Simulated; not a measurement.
# NaBa2ReO6, r2SCAN: a self-consistent calculation at fixed positions

Program: an electronic-structure code (development build), plane waves with its own PAW datasets. The cell is strained, with displaced atoms. It was generated, and needn't be a real material.

## Input

Lengths are in Å, energies in eV and positions fractional. Keys for the starting density, mixing and convergence are left out.

```yaml
crystal:
  lattice:
    - [0.012466, 4.039319, 4.004563]
    - [4.056513, -0.046508, 4.063536]
    - [4.071237, 4.113017, -0.061232]
  atoms:
    - { symbol: Na, position: [0.471261, 0.531387, 0.51118] }
    - { symbol: Ba, position: [0.242476, 0.262775, 0.216146] }
    - { symbol: Ba, position: [0.727641, 0.73873, 0.765213] }
    - { symbol: Re, position: [0.017279, 0.957873, 0.014837] }
    - { symbol: O, position: [0.747552, 0.239021, 0.23182] }
    - { symbol: O, position: [0.223321, 0.765226, 0.229834] }
    - { symbol: O, position: [0.231692, 0.791429, 0.742819] }
    - { symbol: O, position: [0.803537, 0.203755, 0.745966] }
    - { symbol: O, position: [0.197282, 0.226716, 0.779927] }
    - { symbol: O, position: [0.749528, 0.769603, 0.24511] }
kpoints:
  mp_grid: { grid: [4, 4, 4], shift: [0.0, 0.5, 0.0] }
magnetization:
  spin_polarized: false
scf:
  occupations: { method: methfessel_paxton, width: 0.0243 }
  lower_state_search: "off"
hamiltonian:
  pseudopotentials: { kind: paw }
  xc: r2scan
basis:
  ecutwfc: 500
```

## Result

- Free energy: -27717.8154 eV per cell, -2771.7815 eV per atom (its zero depends on the PAW datasets)
- Energy extrapolated to zero smearing: -27717.8154 eV per cell
- Valence electrons: 80
- k-points at the start of the run: 32
- Spin: not polarised

Electrons near each atom are the smooth valence density's integral over a sphere (radii in Å: Na 1.40, Ba 1.40, Re 1.40, O 0.95). The spheres may overlap, only waves up to 11 Å⁻¹ are summed, and the values aren't ionic charges.

| Atom | Electrons |
|---|---|
| Na 1 | 8.90 |
| Ba 2 | 7.39 |
| Ba 3 | 7.39 |
| Re 4 | 15.33 |
| O 5 | 5.68 |
| O 6 | 5.89 |
| O 7 | 5.84 |
| O 8 | 5.72 |
| O 9 | 5.78 |
| O 10 | 5.77 |

Long-wave Fourier components of the smooth valence density, as the integral over the cell of the density times exp(-iG·r), in electrons:

| h k l | d, Å | Re | Im |
|---|---|---|---|
| 0 0 1 | 4.761 | 7.36 | -0.32 |
| 0 1 0 | 4.738 | 7.53 | 4.19 |
| 1 1 1 | 4.667 | 7.74 | 1.73 |
| 1 0 0 | 4.648 | 7.74 | -2.28 |
| 1 0 1 | 4.098 | 17.7 | -0.32 |
| 1 1 0 | 4.063 | 18.1 | -1.44 |
| 0 1 1 | 4.058 | 17.0 | 0.48 |
| 0 1 -1 | 2.929 | 11.6 | -1.06 |
| 1 1 2 | 2.893 | 11.8 | -2.37 |
| 1 -1 0 | 2.874 | 11.8 | 1.72 |
| 1 0 -1 | 2.872 | 11.6 | -1.61 |
| 1 2 1 | 2.871 | 11.6 | 2.59 |
| 2 1 1 | 2.844 | 12.5 | 0.53 |
| 1 0 2 | 2.492 | -3.28 | -2.58 |

This state isn't known to be the ground state.
